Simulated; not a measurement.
# O6WBa2Ni, a composed functional: a self-consistent calculation at fixed positions

Program: an electronic-structure code (development build), plane waves with its own PAW datasets. The cell matches entry 1537303 of the Crystallography Open Database, at 0.991 times its volume per atom.

## Input

Lengths are in Å, energies in eV and positions fractional. Keys for the starting density, mixing and convergence are left out.

```yaml
crystal:
  lattice:
    - [0.0, 4.02057894, 4.02057894]
    - [4.02057894, 0.0, 4.02057894]
    - [4.02057894, 4.02057894, 0.0]
  atoms:
    - { symbol: O, position: [0.77, 0.23, 0.23] }
    - { symbol: O, position: [0.23, 0.77, 0.23] }
    - { symbol: O, position: [0.23, 0.77, 0.77] }
    - { symbol: O, position: [0.77, 0.23, 0.77] }
    - { symbol: O, position: [0.23, 0.23, 0.77] }
    - { symbol: O, position: [0.77, 0.77, 0.23] }
    - { symbol: W, position: [0.0, 0.0, 0.0] }
    - { symbol: Ba, position: [0.25, 0.25, 0.25] }
    - { symbol: Ba, position: [0.75, 0.75, 0.75] }
    - { symbol: Ni, position: [0.5, 0.5, 0.5] }
kpoints:
  mp_grid: { grid: [4, 4, 4], shift: [0.0, 0.0, 0.0] }
magnetization:
  spin_polarized: false
scf:
  occupations: { method: cold, width: 0.1556 }
  lower_state_search: "off"
hamiltonian:
  pseudopotentials: { kind: paw }
  xc: { exchange: { b88: 0.39, rpw86: 0.61 }, correlation: pbesol }
basis:
  ecutwfc: 420
```

## Result

- Free energy: -31773.4886 eV per cell, -3177.3489 eV per atom (its zero depends on the PAW datasets)
- Energy extrapolated to zero smearing: -31773.4750 eV per cell
- Valence electrons: 88
- k-points at the start of the run: 8
- Spin: not polarised

Electrons near each atom are the smooth valence density's integral over a sphere (radii in Å: O 0.95, W 1.40, Ba 1.40, Ni 1.38). The spheres may overlap, only waves up to 11 Å⁻¹ are summed, and the values aren't ionic charges.

| Atom | Electrons |
|---|---|
| O 1 | 5.80 |
| O 2 | 5.80 |
| O 3 | 5.80 |
| O 4 | 5.80 |
| O 5 | 5.80 |
| O 6 | 5.80 |
| W 7 | 14.33 |
| Ba 8 | 7.39 |
| Ba 9 | 7.39 |
| Ni 10 | 17.31 |

Long-wave Fourier components of the smooth valence density, as its integral over the cell times exp(-iG·r), in electrons:

| h k l | d, Å | Re | Im |
|---|---|---|---|
| 0 0 1 | 4.643 | -1.49 | 0.00 |
| 0 1 0 | 4.643 | -1.49 | 0.00 |
| 1 0 0 | 4.643 | -1.49 | 0.00 |
| 1 1 1 | 4.643 | -1.49 | 0.00 |
| 0 1 1 | 4.021 | 24.5 | 0.00 |
| 1 0 1 | 4.021 | 24.5 | 0.00 |
| 1 1 0 | 4.021 | 24.5 | 0.00 |
| 0 1 -1 | 2.843 | 17.9 | 0.00 |
| 1 0 -1 | 2.843 | 17.9 | 0.00 |
| 1 1 2 | 2.843 | 17.9 | 0.00 |
| 1 2 1 | 2.843 | 17.9 | 0.00 |
| 1 -1 0 | 2.843 | 17.9 | 0.00 |
| 2 1 1 | 2.843 | 17.9 | 0.00 |
| 0 1 2 | 2.425 | -7.53 | 0.00 |

This state isn't known to be the ground state.
